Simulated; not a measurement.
# Fe2As4O8, PBE: a self-consistent calculation at fixed positions

Program: an electronic-structure code (development build), plane waves with its own PAW datasets. The cell is a known structure type with other elements put in, at an estimated volume. It was generated, and needn't be a real material.

## Input

Lengths are in Å, energies in eV and positions fractional. Keys for the starting density, mixing and convergence are left out.

```yaml
crystal:
  lattice:
    - [0.0, 4.506636, 4.506636]
    - [4.506636, 0.0, 4.506636]
    - [4.506636, 4.506636, 0.0]
  atoms:
    - { symbol: Fe, position: [0.125, 0.125, 0.125] }
    - { symbol: Fe, position: [0.875, 0.875, 0.875] }
    - { symbol: As, position: [0.5, 0.5, 0.5] }
    - { symbol: As, position: [0.0, 0.5, 0.5] }
    - { symbol: As, position: [0.5, 0.5, 0.0] }
    - { symbol: As, position: [0.5, 0.0, 0.5] }
    - { symbol: O, position: [0.261, 0.261, 0.261] }
    - { symbol: O, position: [0.283, 0.739, 0.739] }
    - { symbol: O, position: [0.261, 0.261, 0.717] }
    - { symbol: O, position: [0.739, 0.283, 0.739] }
    - { symbol: O, position: [0.717, 0.261, 0.261] }
    - { symbol: O, position: [0.739, 0.739, 0.739] }
    - { symbol: O, position: [0.261, 0.717, 0.261] }
    - { symbol: O, position: [0.739, 0.739, 0.283] }
kpoints:
  mp_grid: { grid: [4, 4, 4], shift: [0.0, 0.0, 0.0] }
magnetization:
  spin_polarized: false
scf:
  occupations: { method: gaussian, width: 0.0419 }
  lower_state_search: "off"
hamiltonian:
  pseudopotentials: { kind: paw }
  xc: pbe
basis:
  ecutwfc: 420
```

## Result

- Free energy: -32909.9714 eV per cell, -2350.7122 eV per atom (its zero depends on the PAW datasets)
- Energy extrapolated to zero smearing: -32909.9573 eV per cell
- Valence electrons: 140
- k-points at the start of the run: 8
- Spin: not polarised

Electrons near each atom are the smooth valence density's integral over a sphere (radii in Å: Fe 1.40, As 1.40, O 0.95). The spheres may overlap, only waves up to 11 Å⁻¹ are summed, and the values aren't ionic charges.

| Atom | Electrons |
|---|---|
| Fe 1 | 15.24 |
| Fe 2 | 15.24 |
| As 3 | 13.94 |
| As 4 | 13.94 |
| As 5 | 13.94 |
| As 6 | 13.94 |
| O 7 | 5.60 |
| O 8 | 5.60 |
| O 9 | 5.60 |
| O 10 | 5.60 |
| O 11 | 5.60 |
| O 12 | 5.60 |
| O 13 | 5.60 |
| O 14 | 5.60 |

Long-wave Fourier components of the smooth valence density, as its integral over the cell times exp(-iG·r), in electrons:

| h k l | d, Å | Re | Im |
|---|---|---|---|
| 0 0 1 | 5.204 | -10.0 | 0.00 |
| 0 1 0 | 5.204 | -10.0 | 0.00 |
| 1 0 0 | 5.204 | -10.0 | 0.00 |
| 1 1 1 | 5.204 | 10.0 | 0.00 |
| 0 1 -1 | 3.187 | 24.2 | 0.00 |
| 1 0 -1 | 3.187 | 24.2 | 0.00 |
| 1 1 2 | 3.187 | -24.2 | 0.00 |
| 1 2 1 | 3.187 | -24.2 | 0.00 |
| 1 -1 0 | 3.187 | 24.2 | 0.00 |
| 2 1 1 | 3.187 | -24.2 | 0.00 |
| 0 1 2 | 2.718 | -32.5 | 0.00 |
| 0 2 1 | 2.718 | -32.5 | 0.00 |
| 1 0 2 | 2.718 | -32.5 | 0.00 |
| 1 -1 1 | 2.718 | 32.5 | 0.00 |

This state isn't known to be the ground state.
